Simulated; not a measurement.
# Cr2Cl4Rb2Pd, PBE: a self-consistent calculation at fixed positions

Program: an electronic-structure code (development build), plane waves with its own PAW datasets. The cell is a known structure type with other elements put in, then strained and with its atoms displaced. It was generated, and needn't be a real material.

## Input

Lengths are in Å, energies in eV and positions fractional. Keys for the starting density, mixing and convergence are left out.

```yaml
crystal:
  lattice:
    - [-3.72985, 3.913164, 4.17335]
    - [3.639002, -3.761344, 3.953476]
    - [3.627731, 3.659225, -4.035791]
  atoms:
    - { symbol: Cr, position: [0.35448, 0.337216, 0.000402] }
    - { symbol: Cr, position: [0.67403, 0.665072, 0.014595] }
    - { symbol: Cl, position: [0.208831, 0.238987, 0.413446] }
    - { symbol: Cl, position: [0.200028, 0.763773, 0.002342] }
    - { symbol: Cl, position: [0.815386, 0.760719, 0.600031] }
    - { symbol: Cl, position: [0.785083, 0.196189, 0.95021] }
    - { symbol: Rb, position: [0.722292, 0.254775, 0.505734] }
    - { symbol: Rb, position: [0.238327, 0.748508, 0.491333] }
    - { symbol: Pd, position: [0.992859, 0.946477, 0.985258] }
kpoints:
  mp_grid: { grid: [3, 4, 4], shift: [0.5, 0.0, 0.5] }
magnetization:
  spin_polarized: false
scf:
  occupations: { method: cold, width: 0.0187 }
  lower_state_search: "off"
hamiltonian:
  pseudopotentials: { kind: paw }
  xc: pbe
total_charge: -1
basis:
  ecutwfc: 420
```

## Result

- Free energy: -24569.2925 eV per cell, -2729.9214 eV per atom (its zero depends on the PAW datasets)
- Energy extrapolated to zero smearing: -24569.2921 eV per cell
- Valence electrons: 93
- k-points at the start of the run: 24
- Spin: not polarised

Electrons near each atom are the smooth valence density's integral over a sphere (radii in Å: Cr 1.40, Cl 1.28, Rb 1.40, Pd 1.40). The spheres may overlap, only waves up to 11 Å⁻¹ are summed, and the values aren't ionic charges.

| Atom | Electrons |
|---|---|
| Cr 1 | 12.89 |
| Cr 2 | 12.97 |
| Cl 3 | 6.33 |
| Cl 4 | 6.49 |
| Cl 5 | 6.64 |
| Cl 6 | 6.27 |
| Rb 7 | 7.53 |
| Rb 8 | 7.51 |
| Pd 9 | 18.24 |

Long-wave Fourier components of the smooth valence density, as its integral over the cell times exp(-iG·r), in electrons:

| h k l | d, Å | Re | Im |
|---|---|---|---|
| 1 0 0 | 5.639 | 8.58 | 1.72 |
| 1 0 -1 | 5.473 | 10.4 | -0.54 |
| 0 1 -1 | 5.438 | 7.36 | 3.45 |
| 0 1 0 | 5.356 | 4.85 | 5.50 |
| 1 -1 0 | 5.312 | 26.6 | -8.27 |
| 0 0 1 | 5.171 | 27.7 | 2.19 |
| 1 1 -1 | 4.061 | 12.5 | 3.12 |
| 1 -1 1 | 3.783 | 30.3 | -3.82 |
| 1 -1 -1 | 3.632 | 27.9 | -2.49 |
| 2 0 -1 | 3.292 | 15.8 | 2.62 |
| 1 1 0 | 3.208 | 12.3 | 8.27 |
| 2 -1 0 | 3.179 | 1.08 | -1.33 |
| 1 1 -2 | 3.179 | 15.3 | 2.29 |
| 0 2 -1 | 3.163 | 10.3 | 5.65 |

This state isn't known to be the ground state.
